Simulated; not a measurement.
# Ag5Ba2LaS6, PBE: a self-consistent calculation at fixed positions

Program: an electronic-structure code (development build), plane waves with its own PAW datasets. The cell is a slab in vacuum. It was generated, and needn't be a real material.

## Input

Lengths are in Å, energies in eV and positions fractional. Keys for the starting density, mixing and convergence are left out.

```yaml
crystal:
  lattice:
    - [7.364587, 0.0, 0.0]
    - [-0.956613, -11.27058, 0.0]
    - [0.0, 0.0, 20.98144375]
  atoms:
    - { symbol: Ag, position: [0.910759, 0.751705, 0.45398505] }
    - { symbol: Ag, position: [0.986159, 0.257457, 0.46725671] }
    - { symbol: Ag, position: [0.948819, 0.003442, 0.45305644] }
    - { symbol: Ba, position: [0.489643, 0.292963, 0.41145763] }
    - { symbol: Ba, position: [0.406501, 0.703104, 0.50940519] }
    - { symbol: La, position: [0.851247, 0.501292, 0.55920798] }
    - { symbol: S, position: [0.666537, 0.90209, 0.42964793] }
    - { symbol: S, position: [0.244229, 0.102867, 0.48985866] }
    - { symbol: S, position: [0.699505, 0.556461, 0.43196422] }
    - { symbol: S, position: [0.192764, 0.446738, 0.48271135] }
    - { symbol: Ag, position: [0.139539, 0.974136, 0.58854237] }
    - { symbol: Ag, position: [0.588061, 0.038162, 0.52775875] }
    - { symbol: S, position: [0.013922, 0.739755, 0.57493821] }
    - { symbol: S, position: [0.705431, 0.256672, 0.54087689] }
kpoints:
  mp_grid: { grid: [3, 2, 1], shift: [0.5, 0.5, 0.0] }
magnetization:
  spin_polarized: false
scf:
  occupations: { method: fermi_dirac }
hamiltonian:
  pseudopotentials: { kind: paw }
  xc: pbe
basis:
  ecutwfc: 420
```

## Result

- Free energy: -61522.1993 eV per cell, -4394.4428 eV per atom (its zero depends on the PAW datasets)
- Energy extrapolated to zero smearing: -61522.1955 eV per cell
- Valence electrons: 162
- k-points at the start of the run: 3
- Spin: not polarised

Electrons near each atom are the smooth valence density's integral over a sphere (radii in Å: Ag 1.40, Ba 1.40, La 1.40, S 1.32). The spheres may overlap, only waves up to 11 Å⁻¹ are summed, and the values aren't ionic charges.

| Atom | Electrons |
|---|---|
| Ag 1 | 17.95 |
| Ag 2 | 17.98 |
| Ag 3 | 18.09 |
| Ba 4 | 7.30 |
| Ba 5 | 7.30 |
| La 6 | 8.11 |
| S 7 | 5.25 |
| S 8 | 5.22 |
| S 9 | 5.20 |
| S 10 | 5.21 |
| Ag 11 | 17.83 |
| Ag 12 | 17.90 |
| S 13 | 5.21 |
| S 14 | 5.25 |

Long-wave Fourier components of the smooth valence density, as its integral over the cell times exp(-iG·r), in electrons:

| h k l | d, Å | Re | Im |
|---|---|---|---|
| 0 0 1 | 20.981 | -150 | -4.02 |
| 0 1 0 | 11.271 | 36.6 | -1.67 |
| 0 0 2 | 10.491 | 120 | 8.50 |
| 0 1 1 | 9.929 | -37.2 | 7.56 |
| 0 1 -1 | 9.929 | -30.4 | -3.14 |
| 0 1 2 | 7.679 | 31.2 | -12.0 |
| 0 1 -2 | 7.679 | 21.1 | 4.54 |
| 1 0 0 | 7.338 | 38.0 | 18.5 |
| 0 0 3 | 6.994 | -78.8 | -13.6 |
| 1 0 1 | 6.927 | -25.5 | -18.2 |
| 1 0 -1 | 6.927 | -45.0 | -18.0 |
| 1 -1 0 | 6.402 | 12.1 | -12.2 |
| 1 -1 1 | 6.123 | 0.05 | -3.51 |
| 1 -1 -1 | 6.123 | -19.7 | 19.5 |

This state isn't known to be the ground state.
